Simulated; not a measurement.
# B4Fe2H, r2SCAN: a self-consistent calculation at fixed positions

Program: an electronic-structure code (development build), plane waves with its own PAW datasets. The cell is a known structure type with other elements put in, at an estimated volume. It was generated, and needn't be a real material.

## Input

Lengths are in Å, energies in eV and positions fractional. Keys for the starting density, mixing and convergence are left out.

```yaml
crystal:
  lattice:
    - [0.0, 0.0, 2.815612]
    - [2.951486, 0.0, 0.0]
    - [1.475743, 5.991667, -1.407806]
  atoms:
    - { symbol: B, position: [0.944, 0.556, 0.888] }
    - { symbol: B, position: [0.056, 0.444, 0.112] }
    - { symbol: B, position: [0.375, 0.625, 0.75] }
    - { symbol: B, position: [0.625, 0.375, 0.25] }
    - { symbol: Fe, position: [0.18, 0.82, 0.36] }
    - { symbol: Fe, position: [0.82, 0.18, 0.64] }
    - { symbol: H, position: [0.5, 0.0, 0.0] }
kpoints:
  mp_grid: { grid: [7, 6, 3], shift: [0.0, 0.0, 0.0] }
magnetization:
  spin_polarized: false
scf:
  occupations: { method: fermi_dirac, width: 0.0772 }
  lower_state_search: "off"
hamiltonian:
  pseudopotentials: { kind: paw }
  xc: r2scan
basis:
  ecutwfc: 500
```

## Result

- Free energy: -9607.8572 eV per cell, -1372.5510 eV per atom (its zero depends on the PAW datasets)
- Energy extrapolated to zero smearing: -9607.8063 eV per cell
- Valence electrons: 45
- k-points at the start of the run: 64
- Spin: not polarised

Electrons near each atom are the smooth valence density's integral over a sphere (radii in Å: B 1.15, Fe 1.40, H 0.66). The spheres may overlap, only waves up to 11 Å⁻¹ are summed, and the values aren't ionic charges.

| Atom | Electrons |
|---|---|
| B 1 | 4.06 |
| B 2 | 4.06 |
| B 3 | 3.44 |
| B 4 | 3.44 |
| Fe 5 | 16.43 |
| Fe 6 | 16.43 |
| H 7 | 0.41 |

Long-wave Fourier components of the smooth valence density, as its integral over the cell times exp(-iG·r), in electrons:

| h k l | d, Å | Re | Im |
|---|---|---|---|
| 0 0 1 | 5.992 | -13.9 | 0.00 |
| 0 0 2 | 2.996 | -6.05 | 0.00 |
| 0 1 0 | 2.866 | 5.52 | 0.00 |
| 0 1 1 | 2.866 | 5.52 | 0.00 |
| 1 0 0 | 2.741 | 9.51 | 0.00 |
| 1 0 -1 | 2.741 | 9.51 | 0.00 |
| 0 1 2 | 2.374 | -18.3 | 0.00 |
| 0 1 -1 | 2.374 | -18.3 | 0.00 |
| 1 0 1 | 2.301 | -16.8 | 0.00 |
| 1 0 -2 | 2.301 | -16.8 | 0.00 |
| 1 1 0 | 2.037 | 16.5 | 0.00 |
| 1 -1 -1 | 2.037 | 16.5 | 0.00 |
| 0 0 3 | 1.997 | 14.4 | 0.00 |
| 1 1 1 | 1.929 | -11.4 | 0.00 |

This state isn't known to be the ground state.
